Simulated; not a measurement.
# Ge2Ru2Hf2, PBE: a self-consistent calculation at fixed positions

Program: an electronic-structure code (development build), plane waves with its own PAW datasets. The cell is a known structure type with other elements put in, at an estimated volume. It was generated, and needn't be a real material.

## Input

Lengths are in Å, energies in eV and positions fractional. Keys for the starting density, mixing and convergence are left out.

```yaml
crystal:
  lattice:
    - [3.966324, 0.0, 0.0]
    - [0.0, 3.966324, 0.0]
    - [0.0, 0.0, 6.33967]
  atoms:
    - { symbol: Ge, position: [0.25, 0.25, 0.175] }
    - { symbol: Ge, position: [0.75, 0.75, 0.825] }
    - { symbol: Ru, position: [0.75, 0.25, 0.0] }
    - { symbol: Ru, position: [0.25, 0.75, 0.0] }
    - { symbol: Hf, position: [0.25, 0.25, 0.679] }
    - { symbol: Hf, position: [0.75, 0.75, 0.321] }
kpoints:
  mp_grid: { grid: [5, 5, 3], shift: [0.0, 0.0, 0.0] }
magnetization:
  spin_polarized: false
scf:
  occupations: { method: gaussian, width: 0.0641 }
  lower_state_search: "off"
hamiltonian:
  pseudopotentials: { kind: paw }
  xc: pbe
basis:
  ecutwfc: 420
```

## Result

- Free energy: -51790.4672 eV per cell, -8631.7445 eV per atom (its zero depends on the PAW datasets)
- Energy extrapolated to zero smearing: -51790.4652 eV per cell
- Valence electrons: 112
- k-points at the start of the run: 12
- Spin: not polarised

Electrons near each atom are the smooth valence density's integral over a sphere (radii in Å: Ge 1.40, Ru 1.40, Hf 1.40). The spheres may overlap, only waves up to 11 Å⁻¹ are summed, and the values aren't ionic charges.

| Atom | Electrons |
|---|---|
| Ge 1 | 14.12 |
| Ge 2 | 14.12 |
| Ru 3 | 16.03 |
| Ru 4 | 16.03 |
| Hf 5 | 23.90 |
| Hf 6 | 23.90 |

Long-wave Fourier components of the smooth valence density, as the integral over the cell of the density times exp(-iG·r), in electrons:

| h k l | d, Å | Re | Im |
|---|---|---|---|
| 0 0 1 | 6.340 | 19.7 | 0.00 |
| 0 1 1 | 3.362 | 15.2 | 0.00 |
| 0 1 -1 | 3.362 | -15.2 | 0.00 |
| 1 0 1 | 3.362 | 15.2 | 0.00 |
| 1 0 -1 | 3.362 | -15.2 | 0.00 |
| 0 0 2 | 3.170 | -14.0 | 0.00 |
| 1 1 0 | 2.805 | -33.4 | 0.00 |
| 1 -1 0 | 2.805 | 33.4 | 0.00 |
| 1 1 1 | 2.565 | 21.8 | 0.00 |
| 1 1 -1 | 2.565 | 21.8 | 0.00 |
| 1 -1 1 | 2.565 | -21.8 | 0.00 |
| 1 -1 -1 | 2.565 | -21.8 | 0.00 |
| 0 1 2 | 2.476 | -37.1 | 0.00 |
| 0 1 -2 | 2.476 | 37.1 | 0.00 |

This state isn't known to be the ground state.
